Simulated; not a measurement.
# Se4HgIn2, a composed functional: a self-consistent calculation at fixed positions

Program: an electronic-structure code (development build), plane waves with its own PAW datasets. The cell matches entry 1537377 of the Crystallography Open Database, at 1.028 times its volume per atom.

## Input

Lengths are in Å, energies in eV and positions fractional. Keys for the starting density, mixing and convergence are left out.

```yaml
crystal:
  lattice:
    - [0.0, 5.816666, 0.0]
    - [5.816666, 0.0, 0.0]
    - [2.908333, 2.908333, -5.953908]
  atoms:
    - { symbol: Se, position: [0.367, 0.407, 0.726] }
    - { symbol: Se, position: [0.593, 0.093, 0.274] }
    - { symbol: Se, position: [0.907, 0.867, 0.726] }
    - { symbol: Se, position: [0.133, 0.633, 0.274] }
    - { symbol: Hg, position: [0.0, 0.0, 0.0] }
    - { symbol: In, position: [0.75, 0.25, 0.5] }
    - { symbol: In, position: [0.5, 0.5, 0.0] }
kpoints:
  mp_grid: { grid: [2, 2, 2], shift: [0, 0, 0] }
magnetization:
  spin_polarized: false
scf:
  occupations: { method: fermi_dirac, width: 0.0792 }
hamiltonian:
  pseudopotentials: { kind: paw }
  xc:
    exchange: hjs_pbesol
    correlation: pbesol
    exx: { coeff: 0.334, omega: 0.188 }
basis:
  ecutwfc: 420
```

## Result

The hybrid ran on the mesh above. Its free energy and density were then corrected to a 4×4×3 mesh, by adding the change that a PBEsol run showed between the two meshes.

- Free energy: -46612.5656 eV per cell, -6658.9379 eV per atom (its zero depends on the PAW datasets)
- Valence electrons: 110
- k-points at the start of the run: 4
- Spin: not polarised

Electrons near each atom are the smooth valence density's integral over a sphere (radii in Å: Se 1.40, Hg 1.40, In 1.40). The spheres may overlap, only waves up to 11 Å⁻¹ are summed, and the values aren't ionic charges.

| Atom | Electrons |
|---|---|
| Se 1 | 15.04 |
| Se 2 | 15.04 |
| Se 3 | 15.04 |
| Se 4 | 15.04 |
| Hg 5 | 18.63 |
| In 6 | 11.48 |
| In 7 | 11.43 |

Long-wave Fourier components of the smooth valence density, as its integral over the cell times exp(-iG·r), in electrons:

| h k l | d, Å | Re | Im |
|---|---|---|---|
| 0 0 1 | 5.954 | 8.82 | 0.00 |
| 0 1 0 | 5.226 | 6.39 | -5.10 |
| 0 1 1 | 5.226 | 6.39 | 5.10 |
| 1 0 0 | 5.226 | 6.39 | 5.10 |
| 1 0 1 | 5.226 | 6.39 | -5.10 |
| 1 1 1 | 4.113 | 14.4 | 0.00 |
| 1 -1 0 | 4.113 | 14.4 | 0.00 |
| 1 1 0 | 3.384 | 30.3 | 45.7 |
| 1 1 2 | 3.384 | 30.3 | -45.7 |
| 1 -1 1 | 3.384 | 30.3 | 45.7 |
| 1 -1 -1 | 3.384 | 30.3 | -45.7 |
| 0 1 2 | 3.279 | 5.35 | -11.0 |
| 0 1 -1 | 3.279 | 5.35 | 11.0 |
| 1 0 2 | 3.279 | 5.35 | 11.0 |

This state isn't known to be the ground state.
